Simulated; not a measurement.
# Na3F3O3Mo, PBEsol with on-site exact exchange: a self-consistent calculation at fixed positions

Program: an electronic-structure code (development build), plane waves with its own PAW datasets. The cell is strained, with displaced atoms. It was generated, and needn't be a real material.

## Input

Lengths are in Å, energies in eV and positions fractional. Keys for the starting density, mixing and convergence are left out.

```yaml
crystal:
  lattice:
    - [0.04752, -3.310316, 4.83747]
    - [2.675119, -1.701125, -4.761376]
    - [5.84055, -0.006817, 0.055262]
  atoms:
    - { symbol: Na, position: [0.201516, 0.434733, 0.343003] }
    - { symbol: F, position: [0.818827, 0.962501, 0.694128] }
    - { symbol: F, position: [0.34768, 0.150276, 0.703982] }
    - { symbol: F, position: [0.141078, 0.490061, 0.69308] }
    - { symbol: O, position: [0.247198, 0.122367, 0.170809] }
    - { symbol: O, position: [0.696059, 0.986305, 0.12272] }
    - { symbol: O, position: [0.914522, 0.611186, 0.182466] }
    - { symbol: Mo, position: [0.985328, 0.001735, 0.99719] }
    - { symbol: Na, position: [0.748085, 0.467148, 0.786048] }
    - { symbol: Na, position: [0.508808, 0.001424, 0.476064] }
kpoints:
  mp_grid: { grid: [4, 5, 4], shift: [0.0, 0.5, 0.5] }
magnetization:
  spin_polarized: true
scf:
  occupations: { method: fermi_dirac, width: 0.0453 }
hamiltonian:
  pseudopotentials: { kind: paw }
  xc: pbesol
  hubbard:
    projectors: all-electron-ortho-atomic
    sites: [{ species: Mo, l: d, exx: { coeff: 0.31 } }]
basis:
  ecutwfc: 420
```

## Result

- Free energy: -13410.9352 eV per cell, -1341.0935 eV per atom (its zero depends on the PAW datasets)
- Energy extrapolated to zero smearing: -13410.9352 eV per cell
- Valence electrons: 80
- k-points at the start of the run: 40
- Spin: collinear, with every site's spin moment under 0.01 μB

Electrons near each atom are the smooth valence density's integral over a sphere (radii in Å: Na 1.40, F 0.96, O 0.95, Mo 1.40). The spheres may overlap, only waves up to 11 Å⁻¹ are summed, and the values aren't ionic charges.

| Atom | Electrons |
|---|---|
| Na 1 | 8.36 |
| F 2 | 6.73 |
| F 3 | 6.70 |
| F 4 | 6.73 |
| O 5 | 5.63 |
| O 6 | 5.72 |
| O 7 | 5.71 |
| Mo 8 | 13.63 |
| Na 9 | 8.29 |
| Na 10 | 8.41 |

Eigenvalues of the Hubbard occupation matrices (spin up; spin down):

- Mo 8 4d: 0.35 0.37 0.38 0.40 0.41; 0.35 0.37 0.38 0.40 0.41

Long-wave Fourier components of the smooth valence density, as its integral over the cell times exp(-iG·r), in electrons:

| h k l | d, Å | Re | Im |
|---|---|---|---|
| 0 0 1 | 4.889 | 2.77 | 4.74 |
| 1 -1 0 | 4.803 | 4.95 | 1.94 |
| 1 0 0 | 4.737 | 10.8 | -0.28 |
| 0 1 1 | 4.628 | 11.0 | -0.02 |
| 1 0 1 | 4.166 | 7.31 | 8.46 |
| 0 1 0 | 4.105 | 11.4 | -8.49 |
| 1 -1 -1 | 4.101 | 10.1 | -7.56 |
| 1 -1 1 | 3.003 | 17.9 | -6.00 |
| 1 0 -1 | 2.947 | 19.1 | 9.06 |
| 2 -1 0 | 2.930 | 14.4 | 2.47 |
| 0 1 2 | 2.915 | 20.8 | -7.51 |
| 1 -2 -1 | 2.858 | 14.0 | -5.25 |
| 1 1 1 | 2.851 | 16.5 | 0.70 |
| 1 0 2 | 2.546 | -1.57 | -1.79 |

This state isn't known to be the ground state.
